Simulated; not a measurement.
# Cu2CaS2, LDA +U: a self-consistent calculation at fixed positions

Program: an electronic-structure code (development build), plane waves with its own PAW datasets. The cell matches entry 4001658 of the Crystallography Open Database, at 0.987 times its volume per atom.

## Input

Lengths are in Å, energies in eV and positions fractional. Keys for the starting density, mixing and convergence are left out.

```yaml
crystal:
  lattice:
    - [3.92273318, 0.0, 0.0]
    - [-1.96136659, 3.3971865, 0.0]
    - [0.0, 0.0, 6.49441334]
  atoms:
    - { symbol: Cu, position: [0.3333, 0.6667, 0.37649] }
    - { symbol: Cu, position: [0.6667, 0.3333, 0.62351] }
    - { symbol: Ca, position: [0.0, 0.0, 0.0] }
    - { symbol: S, position: [0.3333, 0.6667, 0.7463] }
    - { symbol: S, position: [0.6667, 0.3333, 0.2537] }
kpoints:
  mp_grid: { grid: [5, 5, 3], shift: [0.0, 0.0, 0.5] }
magnetization:
  spin_polarized: true
scf:
  occupations: { method: fermi_dirac, width: 0.0644 }
hamiltonian:
  pseudopotentials: { kind: paw }
  xc: lda
  hubbard:
    projectors: all-electron-ortho-atomic
    sites: [{ species: Cu, l: d, u_eff: 3.38 }]
basis:
  ecutwfc: 420
```

## Result

- Free energy: -16627.6098 eV per cell, -3325.5220 eV per atom (its zero depends on the PAW datasets)
- Energy extrapolated to zero smearing: -16627.6098 eV per cell
- Valence electrons: 60
- k-points at the start of the run: 24
- Spin: collinear, with every site's spin moment under 0.01 μB

Electrons near each atom are the smooth valence density's integral over a sphere (radii in Å: Cu 1.40, Ca 1.40, S 1.32). The spheres may overlap, only waves up to 11 Å⁻¹ are summed, and the values aren't ionic charges.

| Atom | Electrons |
|---|---|
| Cu 1 | 18.66 |
| Cu 2 | 18.66 |
| Ca 3 | 8.51 |
| S 4 | 5.45 |
| S 5 | 5.45 |

Long-wave Fourier components of the smooth valence density, as its integral over the cell times exp(-iG·r), in electrons:

| h k l | d, Å | Re | Im |
|---|---|---|---|
| 0 0 1 | 6.494 | -17.2 | 0.00 |
| 1 -1 0 | 3.397 | -12.4 | 0.00 |
| 0 1 0 | 3.397 | -12.3 | 0.00 |
| 1 0 0 | 3.397 | -12.3 | 0.00 |
| 0 0 2 | 3.247 | 0.56 | 0.00 |
| 1 -1 1 | 3.010 | 29.2 | 0.00 |
| 1 -1 -1 | 3.010 | 2.92 | 0.00 |
| 0 1 1 | 3.010 | 29.2 | 0.00 |
| 0 1 -1 | 3.010 | 2.91 | 0.00 |
| 1 0 1 | 3.010 | 2.91 | 0.00 |
| 1 0 -1 | 3.010 | 29.2 | 0.00 |
| 1 -1 2 | 2.347 | -16.4 | 0.00 |
| 1 -1 -2 | 2.347 | 27.8 | 0.00 |
| 0 1 2 | 2.347 | -16.4 | 0.00 |

This state isn't known to be the ground state.
